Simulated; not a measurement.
# ErSi6, PBE +U: a self-consistent calculation at fixed positions

Program: an electronic-structure code (development build), plane waves with its own PAW datasets. The cell is a known structure type with other elements put in, at an estimated volume. It was generated, and needn't be a real material.

## Input

Lengths are in Å, energies in eV and positions fractional. Keys for the starting density, mixing and convergence are left out.

```yaml
crystal:
  lattice:
    - [5.00680183, 0.0, 0.0]
    - [0.0, 5.00680183, 0.0]
    - [0.0, 0.0, 5.00680183]
  atoms:
    - { symbol: Er, position: [0.0, 0.0, 0.0], spin: 3.0 }
    - { symbol: Si, position: [0.5, 0.5, 0.207] }
    - { symbol: Si, position: [0.5, 0.5, 0.793] }
    - { symbol: Si, position: [0.207, 0.5, 0.5] }
    - { symbol: Si, position: [0.793, 0.5, 0.5] }
    - { symbol: Si, position: [0.5, 0.207, 0.5] }
    - { symbol: Si, position: [0.5, 0.793, 0.5] }
kpoints:
  mp_grid: { grid: [4, 4, 4], shift: [0.0, 0.0, 0.0] }
magnetization:
  spin_polarized: true
scf:
  occupations: { method: methfessel_paxton, width: 0.0434 }
hamiltonian:
  pseudopotentials: { kind: paw }
  xc: pbe
  hubbard:
    projectors: all-electron-ortho-atomic
    sites: [{ species: Er, l: f, u_eff: 2.62 }]
basis:
  ecutwfc: 420
```

## Result

- Free energy: -15888.4549 eV per cell, -2269.7793 eV per atom (its zero depends on the PAW datasets)
- Energy extrapolated to zero smearing: -15888.4547 eV per cell
- Valence electrons: 46
- k-points at the start of the run: 36 (the crystal's symmetry wasn't imposed)
- Spin: collinear
- Total spin moment of the cell: about 2.5 μB

Electrons near each atom are the smooth valence density's integral over a sphere (radii in Å: Er 1.40, Si 1.40). The spheres may overlap, only waves up to 11 Å⁻¹ are summed, and the values aren't ionic charges. The spin moments are the program's own, from other spheres that don't overlap.

| Atom | Electrons | Spin moment, μB |
|---|---|---|
| Er 1 | 19.84 | 2.30 |
| Si 2 | 4.84 | 0.01 |
| Si 3 | 4.84 | 0.01 |
| Si 4 | 4.83 | 0.01 |
| Si 5 | 4.83 | 0.01 |
| Si 6 | 4.83 | 0.01 |
| Si 7 | 4.83 | 0.01 |

Eigenvalues of the Hubbard occupation matrices (spin up; spin down):

- Er 1 4f: 1.00 1.00 1.00 1.00 1.00 1.00 1.00; 0.00 0.00 0.80 0.99 0.99 0.99 1.00

Long-wave Fourier components of the smooth valence density, as its integral over the cell times exp(-iG·r), in electrons:

| h k l | d, Å | Re | Im |
|---|---|---|---|
| 0 0 1 | 5.007 | 9.36 | 0.00 |
| 0 1 0 | 5.007 | 9.37 | 0.00 |
| 1 0 0 | 5.007 | 9.37 | 0.00 |
| 0 1 1 | 3.540 | 17.6 | 0.00 |
| 0 1 -1 | 3.540 | 17.6 | 0.00 |
| 1 0 1 | 3.540 | 17.6 | 0.00 |
| 1 0 -1 | 3.540 | 17.6 | 0.00 |
| 1 1 0 | 3.540 | 17.6 | 0.00 |
| 1 -1 0 | 3.540 | 17.6 | 0.00 |
| 1 1 1 | 2.891 | 15.6 | 0.00 |
| 1 1 -1 | 2.891 | 15.6 | 0.00 |
| 1 -1 1 | 2.891 | 15.6 | 0.00 |
| 1 -1 -1 | 2.891 | 15.6 | 0.00 |
| 0 0 2 | 2.503 | 14.4 | 0.00 |

This state isn't known to be the ground state. An open f shell has many self-consistent states, and a run often ends in a higher one.
